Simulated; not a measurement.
# Lu2O8Co2, r2SCAN +U: a self-consistent calculation at fixed positions

Program: an electronic-structure code (development build), plane waves with its own PAW datasets. The cell is a known structure type with other elements put in, at an estimated volume. It was generated, and needn't be a real material.

## Input

Lengths are in Å, energies in eV and positions fractional. Keys for the starting density, mixing and convergence are left out.

```yaml
crystal:
  lattice:
    - [-3.47464033, 3.47464033, 3.06443259]
    - [3.47464033, -3.47464033, 3.06443259]
    - [3.47464033, 3.47464033, -3.06443259]
  atoms:
    - { symbol: Lu, position: [0.0, 0.0, 0.0] }
    - { symbol: Lu, position: [0.75, 0.25, 0.5] }
    - { symbol: O, position: [0.511, 0.331, 0.18] }
    - { symbol: O, position: [0.081, 0.401, 0.32] }
    - { symbol: O, position: [0.151, 0.331, 0.82] }
    - { symbol: O, position: [0.081, 0.761, 0.68] }
    - { symbol: O, position: [0.239, 0.919, 0.32] }
    - { symbol: O, position: [0.669, 0.489, 0.82] }
    - { symbol: O, position: [0.599, 0.919, 0.68] }
    - { symbol: O, position: [0.669, 0.849, 0.18] }
    - { symbol: Co, position: [0.5, 0.5, 0.0] }
    - { symbol: Co, position: [0.25, 0.75, 0.5] }
kpoints:
  mp_grid: { grid: [4, 4, 4], shift: [0.0, 0.0, 0.0] }
magnetization:
  spin_polarized: false
scf:
  occupations: { method: gaussian, width: 0.1806 }
  lower_state_search: "off"
hamiltonian:
  pseudopotentials: { kind: paw }
  xc: r2scan
  hubbard:
    projectors: all-electron-ortho-atomic
    sites: [{ species: Co, l: d, u_eff: 1.45 }]
basis:
  ecutwfc: 500
```

## Result

- Free energy: -44298.9341 eV per cell, -3691.5778 eV per atom (its zero depends on the PAW datasets)
- Energy extrapolated to zero smearing: -44298.9334 eV per cell
- Valence electrons: 132
- k-points at the start of the run: 13
- Spin: not polarised

Electrons near each atom are the smooth valence density's integral over a sphere (radii in Å: Lu 1.40, O 0.95, Co 1.39). The spheres may overlap, only waves up to 11 Å⁻¹ are summed, and the values aren't ionic charges.

| Atom | Electrons |
|---|---|
| Lu 1 | 22.89 |
| Lu 2 | 22.89 |
| O 3 | 5.79 |
| O 4 | 5.79 |
| O 5 | 5.79 |
| O 6 | 5.79 |
| O 7 | 5.79 |
| O 8 | 5.79 |
| O 9 | 5.79 |
| O 10 | 5.79 |
| Co 11 | 20.12 |
| Co 12 | 20.12 |

Eigenvalues of the Hubbard occupation matrices (for one spin):

- Co 11 3d: 0.51 0.51 0.51 0.99 0.99
- Co 12 3d: 0.51 0.51 0.51 0.99 0.99

Long-wave Fourier components of the smooth valence density, as its integral over the cell times exp(-iG·r), in electrons:

| h k l | d, Å | Re | Im |
|---|---|---|---|
| 0 1 0 | 4.597 | 4.11 | -4.11 |
| 0 1 -1 | 4.597 | 4.11 | 4.11 |
| 1 0 -1 | 4.597 | 4.11 | -4.11 |
| 1 0 0 | 4.597 | 4.11 | 4.11 |
| 1 -1 -1 | 3.475 | 70.2 | 0.00 |
| 1 -1 1 | 3.475 | 70.2 | 0.00 |
| 2 -1 -1 | 2.772 | -2.37 | -2.37 |
| 0 1 1 | 2.772 | -2.37 | -2.37 |
| 0 1 -2 | 2.772 | -2.37 | 2.37 |
| 1 0 1 | 2.772 | -2.37 | 2.37 |
| 1 0 -2 | 2.772 | -2.37 | -2.37 |
| 1 -2 0 | 2.772 | -2.37 | 2.37 |
| 1 -2 1 | 2.772 | -2.37 | -2.37 |
| 2 -1 0 | 2.772 | -2.37 | 2.37 |

This state isn't known to be the ground state.
